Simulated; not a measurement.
# B2Ag2, a composed functional: a self-consistent calculation at fixed positions

Program: an electronic-structure code (development build), plane waves with its own PAW datasets. The cell is a crystal's, with a point defect. It was generated, and needn't be a real material.

## Input

Lengths are in Å, energies in eV and positions fractional. Keys for the starting density, mixing and convergence are left out.

```yaml
crystal:
  lattice:
    - [0.00307, 3.79351, 0.024503]
    - [3.819417, 0.00307, 0.036272]
    - [1.86278, 1.86555, -5.106981]
  atoms:
    - { symbol: B, position: [0.379877, 0.395066, 0.236595] }
    - { symbol: B, position: [0.62846, 0.626737, 0.747224] }
    - { symbol: Ag, position: [0.776089, 0.249765, 0.493793] }
    - { symbol: Ag, position: [0.240162, 0.765038, 0.496332] }
kpoints:
  mp_grid: { grid: [5, 5, 4], shift: [0.5, 0.0, 0.5] }
magnetization:
  spin_polarized: false
scf:
  occupations: { method: fermi_dirac }
  lower_state_search: "off"
hamiltonian:
  pseudopotentials: { kind: paw }
  xc: { exchange: r2scan, correlation: pbe }
basis:
  ecutwfc: 500
```

## Result

- Free energy: -15513.4665 eV per cell, -3878.3666 eV per atom (its zero depends on the PAW datasets)
- Energy extrapolated to zero smearing: -15513.4343 eV per cell
- Valence electrons: 44
- k-points at the start of the run: 50
- Spin: not polarised

Electrons near each atom are the smooth valence density's integral over a sphere (radii in Å: B 1.15, Ag 1.40). The spheres may overlap, only waves up to 11 Å⁻¹ are summed, and the values aren't ionic charges.

| Atom | Electrons |
|---|---|
| B 1 | 2.34 |
| B 2 | 2.37 |
| Ag 3 | 18.36 |
| Ag 4 | 18.36 |

Long-wave Fourier components of the smooth valence density, as its integral over the cell times exp(-iG·r), in electrons:

| h k l | d, Å | Re | Im |
|---|---|---|---|
| 0 0 1 | 5.136 | -32.3 | -0.99 |
| 0 1 0 | 3.602 | -1.06 | 0.10 |
| 1 0 0 | 3.573 | 0.91 | -0.10 |
| 0 1 1 | 3.558 | -3.76 | 0.06 |
| 1 0 1 | 3.544 | -5.23 | 0.00 |
| 1 1 1 | 2.693 | -21.0 | 1.45 |
| 1 -1 0 | 2.689 | -20.8 | 0.19 |
| 0 1 -1 | 2.574 | 0.33 | -0.07 |
| 0 0 2 | 2.568 | 20.5 | 1.20 |
| 1 0 -1 | 2.558 | -1.41 | 0.13 |
| 0 1 2 | 2.526 | 2.66 | 0.06 |
| 1 0 2 | 2.526 | 3.33 | 0.11 |
| 1 1 0 | 2.408 | 20.7 | -2.03 |
| 1 -1 1 | 2.387 | 20.4 | 0.54 |

This state isn't known to be the ground state.
